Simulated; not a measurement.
# Na4HgP2, r2SCAN: a self-consistent calculation at fixed positions

Program: an electronic-structure code (development build), plane waves with its own PAW datasets. The cell is a crystal's, with a point defect. It was generated, and needn't be a real material.

## Input

Lengths are in Å, energies in eV and positions fractional. Keys for the starting density, mixing and convergence are left out.

```yaml
crystal:
  lattice:
    - [5.068803, -0.176119, -0.16588]
    - [-2.686925, 4.423834, 0.125145]
    - [-0.179278, -2.807969, 8.227782]
  atoms:
    - { symbol: Na, position: [0.191005, 0.399591, 0.621317] }
    - { symbol: Hg, position: [0.776975, 0.576068, 0.35391] }
    - { symbol: Na, position: [0.978104, 0.016599, 0.006195] }
    - { symbol: P, position: [0.077425, 0.173726, 0.273859] }
    - { symbol: P, position: [0.916263, 0.831853, 0.70885] }
    - { symbol: Na, position: [0.400385, 0.79382, 0.197652] }
    - { symbol: Na, position: [0.599666, 0.180674, 0.783541] }
kpoints:
  mp_grid: { grid: [4, 5, 3], shift: [0.5, 0.5, 0.5] }
magnetization:
  spin_polarized: false
scf:
  occupations: { method: fermi_dirac, width: 0.031 }
  lower_state_search: "off"
hamiltonian:
  pseudopotentials: { kind: paw }
  xc: r2scan
total_charge: -2
basis:
  ecutwfc: 500
```

## Result

- Free energy: -21290.7441 eV per cell, -3041.5349 eV per atom (its zero depends on the PAW datasets)
- Energy extrapolated to zero smearing: -21290.7398 eV per cell
- Valence electrons: 68
- k-points at the start of the run: 30
- Spin: not polarised

Electrons near each atom are the smooth valence density's integral over a sphere (radii in Å: Na 1.40, Hg 1.40, P 1.39). The spheres may overlap, only waves up to 11 Å⁻¹ are summed, and the values aren't ionic charges.

| Atom | Electrons |
|---|---|
| Na 1 | 8.35 |
| Hg 2 | 18.65 |
| Na 3 | 8.77 |
| P 4 | 4.54 |
| P 5 | 4.49 |
| Na 6 | 8.38 |
| Na 7 | 8.34 |

Long-wave Fourier components of the smooth valence density, as its integral over the cell times exp(-iG·r), in electrons:

| h k l | d, Å | Re | Im |
|---|---|---|---|
| 0 0 1 | 8.242 | -6.32 | -9.21 |
| 1 -1 0 | 4.480 | 7.40 | -4.90 |
| 0 1 -1 | 4.251 | 4.42 | -9.16 |
| 1 0 0 | 4.144 | 6.26 | 9.43 |
| 1 -1 1 | 4.140 | -6.76 | 3.08 |
| 0 0 2 | 4.121 | -14.7 | 4.79 |
| 0 1 0 | 4.105 | -4.20 | 2.32 |
| 1 0 -1 | 4.068 | -6.05 | -3.08 |
| 1 -1 -1 | 3.760 | 4.12 | 9.21 |
| 0 1 -2 | 3.518 | 5.58 | 5.24 |
| 1 0 1 | 3.421 | 5.11 | -3.89 |
| 1 0 -2 | 3.295 | 34.6 | -3.31 |
| 0 1 1 | 3.283 | 35.1 | 5.67 |
| 1 -1 2 | 3.222 | 34.0 | 6.77 |

This state isn't known to be the ground state.
